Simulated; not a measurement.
# Fe2O2, revPBE: a self-consistent calculation at fixed positions

Program: an electronic-structure code (development build), plane waves with its own PAW datasets. The cell is a known structure type with other elements put in, at an estimated volume. It was generated, and needn't be a real material.

## Input

Lengths are in Å, energies in eV and positions fractional. Keys for the starting density, mixing and convergence are left out.

```yaml
crystal:
  lattice:
    - [0.0, 3.94712, 3.94712]
    - [1.97356, 0.0, 1.97356]
    - [1.97356, 1.97356, 0.0]
  atoms:
    - { symbol: Fe, position: [0.0, 0.0, 0.0], spin: 3.59, spin_axis: [-0.71352, 0.35378, -0.60475] }
    - { symbol: O, position: [0.25, 0.5, 0.5] }
    - { symbol: Fe, position: [0.5, 0.0, 0.0], spin: 3.59, spin_axis: [0.96088, 0.20348, -0.18789] }
    - { symbol: O, position: [0.75, 0.5, 0.5] }
kpoints:
  mp_grid: { grid: [4, 8, 8], shift: [0.0, 0.0, 0.0] }
magnetization:
  noncollinear: true
  spin_orbit: false
scf:
  occupations: { method: cold, width: 0.0498 }
hamiltonian:
  pseudopotentials: { kind: paw }
  xc: revpbe
basis:
  ecutwfc: 420
```

## Result

The moments were held by a constraint that the input above leaves out: spin_locking {"lock_directions": true}.

- Free energy: -10101.6343 eV per cell, -2525.4086 eV per atom (its zero depends on the PAW datasets)
- Energy extrapolated to zero smearing: -10101.6344 eV per cell
- Valence electrons: 44
- k-points at the start of the run: 256 (the crystal's symmetry wasn't imposed)
- Spin: spinor wavefunctions
- Total spin moment of the cell: about (0.9, 2.0, -2.8) μB

Electrons near each atom are the smooth valence density's integral over a sphere (radii in Å: Fe 1.40, O 0.95). The spheres may overlap, only waves up to 11 Å⁻¹ are summed, and the values aren't ionic charges. The spin moments are the program's own, under a smooth weight round each atom that overlaps its neighbours', so an atom can show some of a neighbour's spin and they needn't add up to the total.

| Atom | Electrons | Spin moment (x, y, z), μB |
|---|---|---|
| Fe 1 | 16.72 | -2.18, 1.12, -1.91 |
| O 2 | 5.93 | 0.13, 0.29, -0.41 |
| Fe 3 | 16.72 | 2.97, 0.66, -0.62 |
| O 4 | 5.93 | 0.13, 0.29, -0.41 |

Long-wave Fourier components of the smooth valence density, as its integral over the cell times exp(-iG·r), in electrons:

| h k l | d, Å | Re | Im |
|---|---|---|---|
| 0 0 1 | 2.279 | 11.9 | 0.00 |
| 0 1 0 | 2.279 | 11.9 | 0.00 |
| 2 0 0 | 2.279 | 11.9 | 0.00 |
| 2 1 1 | 2.279 | 11.9 | 0.00 |
| 0 1 1 | 1.974 | 22.7 | 0.00 |
| 2 0 1 | 1.974 | 22.7 | 0.00 |
| 2 1 0 | 1.974 | 22.7 | 0.00 |
| 0 1 -1 | 1.395 | 13.8 | 0.00 |
| 2 0 -1 | 1.395 | 13.8 | 0.00 |
| 2 1 2 | 1.395 | 13.8 | 0.00 |
| 2 2 1 | 1.395 | 13.8 | 0.00 |
| 2 -1 0 | 1.395 | 13.8 | 0.00 |
| 4 1 1 | 1.395 | 13.8 | 0.00 |
| 0 1 2 | 1.190 | 5.95 | 0.00 |
